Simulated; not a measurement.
# KO3Nb, HSE06: a self-consistent calculation at fixed positions

Program: an electronic-structure code (development build), plane waves with its own PAW datasets. The cell is a known structure type with other elements put in, at an estimated volume. It was generated, and needn't be a real material.

## Input

Lengths are in Å, energies in eV and positions fractional. Keys for the starting density, mixing and convergence are left out.

```yaml
crystal:
  lattice:
    - [4.00298305, 0.0, 0.0]
    - [0.0, 4.00298305, 0.0]
    - [0.0, 0.0, 4.00298305]
  atoms:
    - { symbol: K, position: [0.5, 0.5, 0.5] }
    - { symbol: O, position: [0.5, 0.0, 0.0] }
    - { symbol: O, position: [0.0, 0.5, 0.0] }
    - { symbol: O, position: [0.0, 0.0, 0.5] }
    - { symbol: Nb, position: [0.0, 0.0, 0.0] }
kpoints:
  mp_grid: { grid: [2, 2, 2], shift: [0, 0, 0] }
magnetization:
  spin_polarized: false
scf:
  occupations: { method: fermi_dirac, width: 0.0178 }
hamiltonian:
  pseudopotentials: { kind: paw }
  xc: hse06
basis:
  ecutwfc: 420
```

## Result

The hybrid ran on the mesh above. Its free energy and density were then corrected to a 5×5×5 mesh, by adding the change that a PBE run showed between the two meshes.

- Free energy: -7799.9039 eV per cell, -1559.9808 eV per atom (its zero depends on the PAW datasets)
- Valence electrons: 40
- k-points at the start of the run: 4
- Spin: not polarised

Electrons near each atom are the smooth valence density's integral over a sphere (radii in Å: K 1.40, O 0.95, Nb 1.40). The spheres may overlap, only waves up to 11 Å⁻¹ are summed, and the values aren't ionic charges.

| Atom | Electrons |
|---|---|
| K 1 | 7.93 |
| O 2 | 5.79 |
| O 3 | 5.79 |
| O 4 | 5.79 |
| Nb 5 | 11.80 |

Long-wave Fourier components of the smooth valence density, as its integral over the cell times exp(-iG·r), in electrons:

| h k l | d, Å | Re | Im |
|---|---|---|---|
| 0 0 1 | 4.003 | 7.31 | 0.00 |
| 0 1 0 | 4.003 | 7.31 | 0.00 |
| 1 0 0 | 4.003 | 7.31 | 0.00 |
| 0 1 1 | 2.830 | 6.52 | 0.00 |
| 0 1 -1 | 2.830 | 6.52 | 0.00 |
| 1 0 1 | 2.830 | 6.52 | 0.00 |
| 1 0 -1 | 2.830 | 6.52 | 0.00 |
| 1 1 0 | 2.830 | 6.52 | 0.00 |
| 1 -1 0 | 2.830 | 6.52 | 0.00 |
| 1 1 1 | 2.311 | -9.96 | 0.00 |
| 1 1 -1 | 2.311 | -9.96 | 0.00 |
| 1 -1 1 | 2.311 | -9.96 | 0.00 |
| 1 -1 -1 | 2.311 | -9.96 | 0.00 |
| 0 0 2 | 2.002 | 15.8 | 0.00 |

This state isn't known to be the ground state.
